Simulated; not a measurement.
# Pd2Cu2Se10K2, PBE: a self-consistent calculation at fixed positions

Program: an electronic-structure code (development build), plane waves with its own PAW datasets. The cell is a slab in vacuum. It was generated, and needn't be a real material.

## Input

Lengths are in Å, energies in eV and positions fractional. Keys for the starting density, mixing and convergence are left out.

```yaml
crystal:
  lattice:
    - [9.07424, 0.0, 0.0]
    - [0.141465, -7.080165, 0.0]
    - [0.0, 0.0, 17.082943]
  atoms:
    - { symbol: Pd, position: [0.438982, 0.0123, 0.101755] }
    - { symbol: Pd, position: [0.436538, 0.496115, 0.100219] }
    - { symbol: Cu, position: [0.478052, 0.255195, 0.316325] }
    - { symbol: Cu, position: [0.303491, 0.731471, 0.222439] }
    - { symbol: Se, position: [0.568753, 0.242101, 0.174428] }
    - { symbol: Se, position: [0.36863, 0.733371, 0.033986] }
    - { symbol: Se, position: [0.818501, 0.248865, 0.177186] }
    - { symbol: Se, position: [0.097554, 0.765158, 0.028629] }
    - { symbol: Se, position: [0.553736, 0.708647, 0.27643] }
    - { symbol: Se, position: [0.196836, 0.28826, 0.255057] }
    - { symbol: Se, position: [0.681027, 0.991806, 0.041971] }
    - { symbol: Se, position: [0.224605, 0.47898, 0.173844] }
    - { symbol: Se, position: [0.202292, 0.000286, 0.177127] }
    - { symbol: Se, position: [0.716577, 0.487327, 0.042424] }
    - { symbol: K, position: [0.01545, 0.253675, 0.0272] }
    - { symbol: K, position: [0.865416, 0.750043, 0.188259] }
kpoints:
  mp_grid: { grid: [2, 3, 1], shift: [0.0, 0.0, 0.0] }
magnetization:
  spin_polarized: false
scf:
  occupations: { method: fermi_dirac }
  lower_state_search: "off"
hamiltonian:
  pseudopotentials: { kind: paw }
  xc: pbe
basis:
  ecutwfc: 420
```

## Result

- Free energy: -84959.5326 eV per cell, -5309.9708 eV per atom (its zero depends on the PAW datasets)
- Energy extrapolated to zero smearing: -84959.3193 eV per cell
- Valence electrons: 252
- k-points at the start of the run: 4
- Spin: not polarised

Electrons near each atom are the smooth valence density's integral over a sphere (radii in Å: Pd 1.40, Cu 1.40, Se 1.40, K 1.40). The spheres may overlap, only waves up to 11 Å⁻¹ are summed, and the values aren't ionic charges.

| Atom | Electrons |
|---|---|
| Pd 1 | 17.47 |
| Pd 2 | 17.72 |
| Cu 3 | 18.00 |
| Cu 4 | 18.90 |
| Se 5 | 15.22 |
| Se 6 | 15.41 |
| Se 7 | 14.96 |
| Se 8 | 14.86 |
| Se 9 | 14.78 |
| Se 10 | 15.53 |
| Se 11 | 14.81 |
| Se 12 | 15.99 |
| Se 13 | 15.13 |
| Se 14 | 14.71 |
| K 15 | 7.84 |
| K 16 | 7.81 |

Long-wave Fourier components of the smooth valence density, as the integral over the cell of the density times exp(-iG·r), in electrons:

| h k l | d, Å | Re | Im |
|---|---|---|---|
| 0 0 1 | 17.083 | 123 | -168 |
| 1 0 0 | 9.072 | -59.7 | -37.2 |
| 0 0 2 | 8.541 | -28.8 | -103 |
| 1 0 1 | 8.013 | -49.2 | 39.2 |
| 1 0 -1 | 8.013 | 21.1 | -53.7 |
| 0 1 0 | 7.080 | -9.34 | -3.85 |
| 0 1 1 | 6.541 | -15.8 | 25.3 |
| 0 1 -1 | 6.541 | 16.7 | 7.73 |
| 1 0 2 | 6.219 | 1.25 | 41.3 |
| 1 0 -2 | 6.219 | 28.0 | 17.0 |
| 0 0 3 | 5.694 | -6.98 | -9.73 |
| 1 1 0 | 5.636 | 29.3 | 5.78 |
| 1 -1 0 | 5.528 | -21.6 | 2.51 |
| 0 1 2 | 5.451 | 10.1 | 25.5 |

This state isn't known to be the ground state.
